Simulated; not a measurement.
# Ga12Fe4, r2SCAN: a self-consistent calculation at fixed positions

Program: an electronic-structure code (development build), plane waves with its own PAW datasets. The cell matches entry 1534868 of the Crystallography Open Database, at 0.981 times its volume per atom.

## Input

Lengths are in Å, energies in eV and positions fractional. Keys for the starting density, mixing and convergence are left out.

```yaml
crystal:
  lattice:
    - [6.222714, 0.0, 0.0]
    - [0.0, 6.222714, 0.0]
    - [0.0, 0.0, 6.512646]
  atoms:
    - { symbol: Ga, position: [0.15558, 0.15558, 0.23796] }
    - { symbol: Ga, position: [0.34442, 0.65558, 0.73796] }
    - { symbol: Ga, position: [0.84442, 0.84442, 0.23796] }
    - { symbol: Ga, position: [0.65558, 0.34442, 0.73796] }
    - { symbol: Ga, position: [0.65558, 0.34442, 0.26204] }
    - { symbol: Ga, position: [0.84442, 0.84442, 0.76204] }
    - { symbol: Ga, position: [0.34442, 0.65558, 0.26204] }
    - { symbol: Ga, position: [0.15558, 0.15558, 0.76204] }
    - { symbol: Ga, position: [0.5, 0.0, 0.0] }
    - { symbol: Ga, position: [0.5, 0.0, 0.5] }
    - { symbol: Ga, position: [0.0, 0.5, 0.5] }
    - { symbol: Ga, position: [0.0, 0.5, 0.0] }
    - { symbol: Fe, position: [0.8437, 0.1563, 0.0] }
    - { symbol: Fe, position: [0.3437, 0.3437, 0.5] }
    - { symbol: Fe, position: [0.1563, 0.8437, 0.0] }
    - { symbol: Fe, position: [0.6563, 0.6563, 0.5] }
kpoints:
  mp_grid: { grid: [3, 3, 3], shift: [0.0, 0.0, 0.5] }
magnetization:
  spin_polarized: false
scf:
  occupations: { method: fermi_dirac }
  lower_state_search: "off"
hamiltonian:
  pseudopotentials: { kind: paw }
  xc: r2scan
basis:
  ecutwfc: 500
```

## Result

- Free energy: -63428.4210 eV per cell, -3964.2763 eV per atom (its zero depends on the PAW datasets)
- Energy extrapolated to zero smearing: -63428.4045 eV per cell
- Valence electrons: 220
- k-points at the start of the run: 6
- Spin: not polarised

Electrons near each atom are the smooth valence density's integral over a sphere (radii in Å: Ga 1.40, Fe 1.40). The spheres may overlap, only waves up to 11 Å⁻¹ are summed, and the values aren't ionic charges.

| Atom | Electrons |
|---|---|
| Ga 1 | 12.14 |
| Ga 2 | 12.14 |
| Ga 3 | 12.14 |
| Ga 4 | 12.14 |
| Ga 5 | 12.14 |
| Ga 6 | 12.14 |
| Ga 7 | 12.14 |
| Ga 8 | 12.14 |
| Ga 9 | 12.19 |
| Ga 10 | 12.19 |
| Ga 11 | 12.19 |
| Ga 12 | 12.19 |
| Fe 13 | 16.27 |
| Fe 14 | 16.27 |
| Fe 15 | 16.27 |
| Fe 16 | 16.27 |

Long-wave Fourier components of the smooth valence density, as its integral over the cell times exp(-iG·r), in electrons:

| h k l | d, Å | Re | Im |
|---|---|---|---|
| 0 1 1 | 4.499 | 34.2 | 0.00 |
| 0 1 -1 | 4.499 | 34.2 | 0.00 |
| 1 0 1 | 4.499 | 34.2 | 0.00 |
| 1 0 -1 | 4.499 | 34.2 | 0.00 |
| 1 1 0 | 4.400 | 0.67 | 0.00 |
| 1 -1 0 | 4.400 | 0.67 | 0.00 |
| 1 1 1 | 3.646 | 31.3 | 0.00 |
| 1 1 -1 | 3.646 | 31.3 | 0.00 |
| 1 -1 1 | 3.646 | -31.3 | 0.00 |
| 1 -1 -1 | 3.646 | -31.3 | 0.00 |
| 0 0 2 | 3.256 | 11.1 | 0.00 |
| 0 2 0 | 3.111 | -9.08 | 0.00 |
| 2 0 0 | 3.111 | -9.08 | 0.00 |
| 1 2 0 | 2.783 | -19.8 | 0.00 |

This state isn't known to be the ground state.
